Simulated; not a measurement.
# S4GeHgCu2, r2SCAN: a self-consistent calculation at fixed positions

Program: an electronic-structure code (development build), plane waves with its own PAW datasets. The cell is strained, with displaced atoms. It was generated, and needn't be a real material.

## Input

Lengths are in Å, energies in eV and positions fractional. Keys for the starting density, mixing and convergence are left out.

```yaml
crystal:
  lattice:
    - [0.040822, 5.495287, -0.073825]
    - [5.73609, 0.040822, 0.071458]
    - [2.819813, 2.838971, -5.206979]
  atoms:
    - { symbol: S, position: [0.387679, 0.397037, 0.757874] }
    - { symbol: S, position: [0.56708, 0.099279, 0.316773] }
    - { symbol: S, position: [0.894245, 0.850135, 0.725407] }
    - { symbol: S, position: [0.102162, 0.589884, 0.285151] }
    - { symbol: Ge, position: [0.441494, 0.495062, 0.989416] }
    - { symbol: Hg, position: [0.00162, 0.982382, 0.992562] }
    - { symbol: Cu, position: [0.771484, 0.270868, 0.464098] }
    - { symbol: Cu, position: [0.252896, 0.762969, 0.531593] }
kpoints:
  mp_grid: { grid: [4, 4, 4], shift: [0.5, 0.5, 0.0] }
magnetization:
  spin_polarized: false
scf:
  occupations: { method: fermi_dirac, width: 0.1407 }
  lower_state_search: "off"
hamiltonian:
  pseudopotentials: { kind: paw }
  xc: r2scan
basis:
  ecutwfc: 500
```

## Result

- Free energy: -35017.3081 eV per cell, -4377.1635 eV per atom (its zero depends on the PAW datasets)
- Energy extrapolated to zero smearing: -35017.2920 eV per cell
- Valence electrons: 96
- k-points at the start of the run: 32
- Spin: not polarised

Electrons near each atom are the smooth valence density's integral over a sphere (radii in Å: S 1.32, Ge 1.40, Hg 1.40, Cu 1.40). The spheres may overlap, only waves up to 11 Å⁻¹ are summed, and the values aren't ionic charges.

| Atom | Electrons |
|---|---|
| S 1 | 5.70 |
| S 2 | 5.46 |
| S 3 | 5.54 |
| S 4 | 5.51 |
| Ge 5 | 13.23 |
| Hg 6 | 18.62 |
| Cu 7 | 18.77 |
| Cu 8 | 19.15 |

Long-wave Fourier components of the smooth valence density, as the integral over the cell of the density times exp(-iG·r), in electrons:

| h k l | d, Å | Re | Im |
|---|---|---|---|
| 0 0 1 | 5.203 | -8.21 | 1.51 |
| 0 1 0 | 5.078 | 2.79 | 2.25 |
| 0 1 1 | 4.968 | -3.97 | 1.30 |
| 1 0 1 | 4.914 | 10.4 | -5.01 |
| 1 0 0 | 4.804 | 7.05 | -5.38 |
| 1 1 1 | 3.997 | -6.81 | 13.8 |
| 1 -1 0 | 3.937 | -7.18 | -0.44 |
| 1 -1 1 | 3.198 | 53.4 | 15.6 |
| 1 1 2 | 3.172 | 48.0 | -7.90 |
| 1 1 0 | 3.167 | 49.4 | 10.5 |
| 1 -1 -1 | 3.085 | 51.7 | -9.24 |
| 0 1 -1 | 3.003 | 9.50 | 0.62 |
| 1 0 2 | 2.970 | -6.06 | -3.87 |
| 0 1 2 | 2.934 | 16.5 | -0.70 |

This state isn't known to be the ground state.
